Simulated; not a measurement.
# AuTiS2, HSE06: a self-consistent calculation at fixed positions

Program: an electronic-structure code (development build), plane waves with its own PAW datasets. The cell is a known structure type with other elements put in, at an estimated volume. It was generated, and needn't be a real material.

## Input

Lengths are in Å, energies in eV and positions fractional. Keys for the starting density, mixing and convergence are left out.

```yaml
crystal:
  lattice:
    - [1.74868758, 3.02880832, 0.0]
    - [-1.74868758, 3.02880832, 0.0]
    - [0.0, -2.01920555, 6.82695151]
  atoms:
    - { symbol: Au, position: [0.156, 0.156, 0.468], spin: 0.0 }
    - { symbol: Ti, position: [0.0, 0.0, 0.0], spin: 1.0 }
    - { symbol: S, position: [0.2713, 0.2713, 0.8139], spin: 0.0 }
    - { symbol: S, position: [0.7341, 0.7341, 0.2023], spin: 0.0 }
kpoints:
  mp_grid: { grid: [6, 6, 3], shift: [0, 0, 0] }
magnetization:
  spin_polarized: true
scf:
  occupations: { method: methfessel_paxton, width: 0.0164 }
hamiltonian:
  pseudopotentials: { kind: paw }
  xc: hse06
basis:
  ecutwfc: 420
```

## Result

- Free energy: -17459.7374 eV per cell, -4364.9344 eV per atom (its zero depends on the PAW datasets)
- Energy extrapolated to zero smearing: -17459.7374 eV per cell
- Valence electrons: 43
- k-points at the start of the run: 34
- Spin: collinear
- Total spin moment of the cell: about 1.0 μB

Electrons near each atom are the smooth valence density's integral over a sphere (radii in Å: Au 1.40, Ti 1.40, S 1.32). The spheres may overlap, only waves up to 11 Å⁻¹ are summed, and the values aren't ionic charges. The spin moments are the program's own, from other spheres that don't overlap.

| Atom | Electrons | Spin moment, μB |
|---|---|---|
| Au 1 | 17.79 | 0.03 |
| Ti 2 | 11.14 | 0.70 |
| S 3 | 5.62 | -0.02 |
| S 4 | 5.53 | 0.02 |

Long-wave Fourier components of the smooth valence density, as its integral over the cell times exp(-iG·r), in electrons:

| h k l | d, Å | Re | Im |
|---|---|---|---|
| 0 0 1 | 6.827 | -2.68 | -3.57 |
| 0 0 2 | 3.413 | 15.1 | 5.56 |
| 0 1 0 | 2.996 | 13.1 | -9.70 |
| 1 0 0 | 2.996 | 13.1 | -9.70 |
| 1 1 -1 | 2.996 | 13.1 | 9.70 |
| 0 1 -1 | 2.904 | -2.07 | 10.4 |
| 1 0 -1 | 2.904 | -2.07 | 10.4 |
| 1 1 0 | 2.904 | -2.07 | -10.4 |
| 0 1 1 | 2.607 | 2.66 | 6.97 |
| 1 0 1 | 2.607 | 2.66 | 6.97 |
| 1 1 -2 | 2.607 | 2.66 | -6.97 |
| 0 1 -2 | 2.435 | 5.86 | -9.46 |
| 1 0 -2 | 2.435 | 5.86 | -9.46 |
| 1 1 1 | 2.435 | 5.86 | 9.46 |

This state isn't known to be the ground state. A hybrid can settle in a wrong state on a partly filled d or f shell, so these values are doubtful.
